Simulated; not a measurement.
# Cu2Br4H4, a composed functional: a self-consistent calculation at fixed positions

Program: an electronic-structure code (development build), plane waves with its own PAW datasets. The cell is a known structure type with other elements put in, then strained and with its atoms displaced. It was generated, and needn't be a real material.

## Input

Lengths are in Å, energies in eV and positions fractional. Keys for the starting density, mixing and convergence are left out.

```yaml
crystal:
  lattice:
    - [3.788709, -0.088946, -0.039066]
    - [2.054208, -6.995823, -0.101792]
    - [0.069677, -0.081637, -6.773813]
  atoms:
    - { symbol: Cu, position: [0.19398, 0.62035, 0.739871] }
    - { symbol: Cu, position: [0.817721, 0.361695, 0.240448] }
    - { symbol: Br, position: [0.572078, 0.874436, 0.751103] }
    - { symbol: Br, position: [0.437787, 0.118382, 0.250852] }
    - { symbol: Br, position: [0.808562, 0.415447, 0.807982] }
    - { symbol: Br, position: [0.208976, 0.596381, 0.290078] }
    - { symbol: H, position: [0.499111, 0.993499, 0.59107] }
    - { symbol: H, position: [0.482633, 0.014916, 0.091596] }
    - { symbol: H, position: [0.891787, 0.203785, 0.803585] }
    - { symbol: H, position: [0.085347, 0.802501, 0.29679] }
kpoints:
  mp_grid: { grid: [5, 3, 3], shift: [0.5, 0.0, 0.0] }
magnetization:
  spin_polarized: false
scf:
  occupations: { method: fermi_dirac }
  lower_state_search: "off"
hamiltonian:
  pseudopotentials: { kind: paw }
  xc: { exchange: rpbe, correlation: none }
basis:
  ecutwfc: 420
```

## Result

- Free energy: -24209.7526 eV per cell, -2420.9753 eV per atom (its zero depends on the PAW datasets)
- Energy extrapolated to zero smearing: -24209.6841 eV per cell
- Valence electrons: 70
- k-points at the start of the run: 23
- Spin: not polarised

Electrons near each atom are the smooth valence density's integral over a sphere (radii in Å: Cu 1.40, Br 1.40, H 0.66). The spheres may overlap, only waves up to 11 Å⁻¹ are summed, and the values aren't ionic charges.

| Atom | Electrons |
|---|---|
| Cu 1 | 18.49 |
| Cu 2 | 18.44 |
| Br 3 | 6.36 |
| Br 4 | 6.41 |
| Br 5 | 6.34 |
| Br 6 | 6.35 |
| H 7 | 0.81 |
| H 8 | 0.84 |
| H 9 | 0.72 |
| H 10 | 0.75 |

Long-wave Fourier components of the smooth valence density, as its integral over the cell times exp(-iG·r), in electrons:

| h k l | d, Å | Re | Im |
|---|---|---|---|
| 0 1 0 | 6.944 | -23.8 | -0.90 |
| 0 0 1 | 6.771 | 0.60 | -0.20 |
| 0 1 1 | 4.905 | -25.3 | -5.22 |
| 0 1 -1 | 4.793 | 24.4 | -2.03 |
| 1 1 0 | 3.695 | 7.60 | 0.14 |
| 1 0 0 | 3.610 | 7.32 | -0.31 |
| 0 2 0 | 3.472 | 1.88 | -0.46 |
| 0 0 2 | 3.386 | -43.4 | -0.15 |
| 1 1 1 | 3.279 | -18.7 | -4.90 |
| 1 1 -1 | 3.210 | 18.6 | -2.61 |
| 1 0 1 | 3.203 | 19.0 | 2.93 |
| 1 0 -1 | 3.169 | -18.5 | 4.30 |
| 0 2 1 | 3.119 | 18.8 | 6.44 |
| 0 1 2 | 3.071 | 20.0 | -0.48 |

This state isn't known to be the ground state.
